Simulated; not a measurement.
# SrSn2H2Ga2, r2SCAN: a self-consistent calculation at fixed positions

Program: an electronic-structure code (development build), plane waves with its own PAW datasets. The cell is a crystal's, with a point defect. It was generated, and needn't be a real material.

## Input

Lengths are in Å, energies in eV and positions fractional. Keys for the starting density, mixing and convergence are left out.

```yaml
crystal:
  lattice:
    - [4.45637, -0.016863, -5.108276]
    - [-2.233329, 3.780291, 0.008169]
    - [4.441355, -0.003686, 5.095309]
  atoms:
    - { symbol: Sr, position: [0.512722, 0.019092, 0.497798] }
    - { symbol: Sn, position: [0.420988, 0.678044, 0.907158] }
    - { symbol: Sn, position: [0.946932, 0.666512, 0.402403] }
    - { symbol: H, position: [0.376454, 0.366994, 0.307235] }
    - { symbol: H, position: [0.863913, 0.304807, 0.806794] }
    - { symbol: Ga, position: [0.035337, 0.367833, 0.628937] }
    - { symbol: Ga, position: [0.510846, 0.324012, 0.097165] }
kpoints:
  mp_grid: { grid: [3, 5, 3], shift: [0.5, 0.0, 0.0] }
magnetization:
  spin_polarized: false
scf:
  occupations: { method: fermi_dirac, width: 0.0368 }
  lower_state_search: "off"
hamiltonian:
  pseudopotentials: { kind: paw }
  xc: r2scan
total_charge: 1
basis:
  ecutwfc: 500
```

## Result

- Free energy: -23250.2658 eV per cell, -3321.4665 eV per atom (its zero depends on the PAW datasets)
- Energy extrapolated to zero smearing: -23250.2532 eV per cell
- Valence electrons: 65
- k-points at the start of the run: 23
- Spin: not polarised

Electrons near each atom are the smooth valence density's integral over a sphere (radii in Å: Sr 1.40, Sn 1.40, H 0.66, Ga 1.40). The spheres may overlap, only waves up to 11 Å⁻¹ are summed, and the values aren't ionic charges.

| Atom | Electrons |
|---|---|
| Sr 1 | 7.95 |
| Sn 2 | 12.33 |
| Sn 3 | 12.18 |
| H 4 | 0.63 |
| H 5 | 0.58 |
| Ga 6 | 12.10 |
| Ga 7 | 12.12 |

Long-wave Fourier components of the smooth valence density, as its integral over the cell times exp(-iG·r), in electrons:

| h k l | d, Å | Re | Im |
|---|---|---|---|
| 1 0 0 | 6.124 | -7.31 | -2.89 |
| 0 0 1 | 6.117 | -6.05 | 1.33 |
| 1 0 -1 | 5.102 | -32.2 | -9.28 |
| 1 -1 0 | 4.038 | -9.43 | -0.36 |
| 0 1 -1 | 4.027 | -4.79 | 0.62 |
| 1 -1 1 | 3.841 | -9.79 | -4.07 |
| 1 0 1 | 3.825 | -18.2 | -0.19 |
| 0 1 0 | 3.775 | -15.4 | -1.60 |
| 2 0 -1 | 3.109 | -5.69 | 4.80 |
| 1 0 -2 | 3.107 | -8.03 | -0.16 |
| 2 -1 0 | 3.074 | 3.42 | 1.11 |
| 0 1 -2 | 3.063 | 28.5 | 0.72 |
| 2 0 0 | 3.062 | 33.0 | 7.59 |
| 0 0 2 | 3.059 | 12.4 | -1.30 |

This state isn't known to be the ground state.
